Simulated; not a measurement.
# Si4Au4Tm2, PBE +U: a self-consistent calculation at fixed positions

Program: an electronic-structure code (development build), plane waves with its own PAW datasets. The cell is a known structure type with other elements put in, at an estimated volume. It was generated, and needn't be a real material.

## Input

Lengths are in Å, energies in eV and positions fractional. Keys for the starting density, mixing and convergence are left out.

```yaml
crystal:
  lattice:
    - [4.28659585, 4.28659585, 0.0]
    - [6.42989378, 2.14329793, -4.91352286]
    - [2.14329793, 6.42989378, -4.91352286]
  atoms:
    - { symbol: Si, position: [0.25, 0.125, 0.125] }
    - { symbol: Si, position: [0.75, 0.625, 0.625] }
    - { symbol: Si, position: [0.25, 0.375, 0.375] }
    - { symbol: Si, position: [0.75, 0.875, 0.875] }
    - { symbol: Au, position: [0.25, 0.0, 0.5] }
    - { symbol: Au, position: [0.75, 0.5, 0.0] }
    - { symbol: Au, position: [0.25, 0.5, 0.0] }
    - { symbol: Au, position: [0.75, 0.0, 0.5] }
    - { symbol: Tm, position: [0.0, 0.0, 0.0], spin: 2.0 }
    - { symbol: Tm, position: [0.5, 0.5, 0.5], spin: -2.0 }
kpoints:
  mp_grid: { grid: [5, 4, 4], shift: [0.5, 0.0, 0.0] }
magnetization:
  spin_polarized: true
scf:
  occupations: { method: fermi_dirac }
hamiltonian:
  pseudopotentials: { kind: paw }
  xc: pbe
  hubbard:
    projectors: all-electron-ortho-atomic
    sites: [{ species: Tm, l: f, u: 7.92, j: 0.84 }]
basis:
  ecutwfc: 420
```

## Result

- Free energy: -80967.0755 eV per cell, -8096.7075 eV per atom (its zero depends on the PAW datasets)
- Energy extrapolated to zero smearing: -80967.0286 eV per cell
- Valence electrons: 138
- k-points at the start of the run: 27
- Spin: collinear
- Total spin moment of the cell: about 0.0 μB

Electrons near each atom are the smooth valence density's integral over a sphere (radii in Å: Si 1.40, Au 1.40, Tm 1.40). The spheres may overlap, only waves up to 11 Å⁻¹ are summed, and the values aren't ionic charges. The spin moments are the program's own, from other spheres that don't overlap.

| Atom | Electrons | Spin moment, μB |
|---|---|---|
| Si 1 | 3.67 | 0.00 |
| Si 2 | 3.67 | 0.00 |
| Si 3 | 3.67 | 0.00 |
| Si 4 | 3.67 | 0.00 |
| Au 5 | 18.17 | 0.00 |
| Au 6 | 18.17 | 0.00 |
| Au 7 | 18.17 | 0.00 |
| Au 8 | 18.17 | 0.00 |
| Tm 9 | 20.93 | 1.03 |
| Tm 10 | 20.93 | -1.03 |

Long-wave Fourier components of the smooth valence density, as its integral over the cell times exp(-iG·r), in electrons:

| h k l | d, Å | Re | Im |
|---|---|---|---|
| 0 1 1 | 4.913 | -23.5 | 0.00 |
| 1 0 1 | 3.929 | 30.7 | 0.00 |
| 1 1 0 | 3.929 | 30.7 | 0.00 |
| 1 1 2 | 3.929 | 30.7 | 0.00 |
| 1 2 1 | 3.929 | 30.7 | 0.00 |
| 2 2 2 | 3.031 | -10.9 | 0.00 |
| 0 1 -1 | 3.031 | -11.0 | 0.00 |
| 1 0 -1 | 2.603 | 30.8 | 0.00 |
| 1 3 2 | 2.603 | 30.8 | 0.00 |
| 1 -1 0 | 2.603 | 30.8 | 0.00 |
| 1 2 3 | 2.603 | 30.8 | 0.00 |
| 2 1 1 | 2.580 | 69.1 | 0.00 |
| 2 3 3 | 2.580 | 69.1 | 0.00 |
| 0 0 2 | 2.580 | 69.1 | 0.00 |

This state isn't known to be the ground state. An open f shell has many self-consistent states, and a run often ends in a higher one.
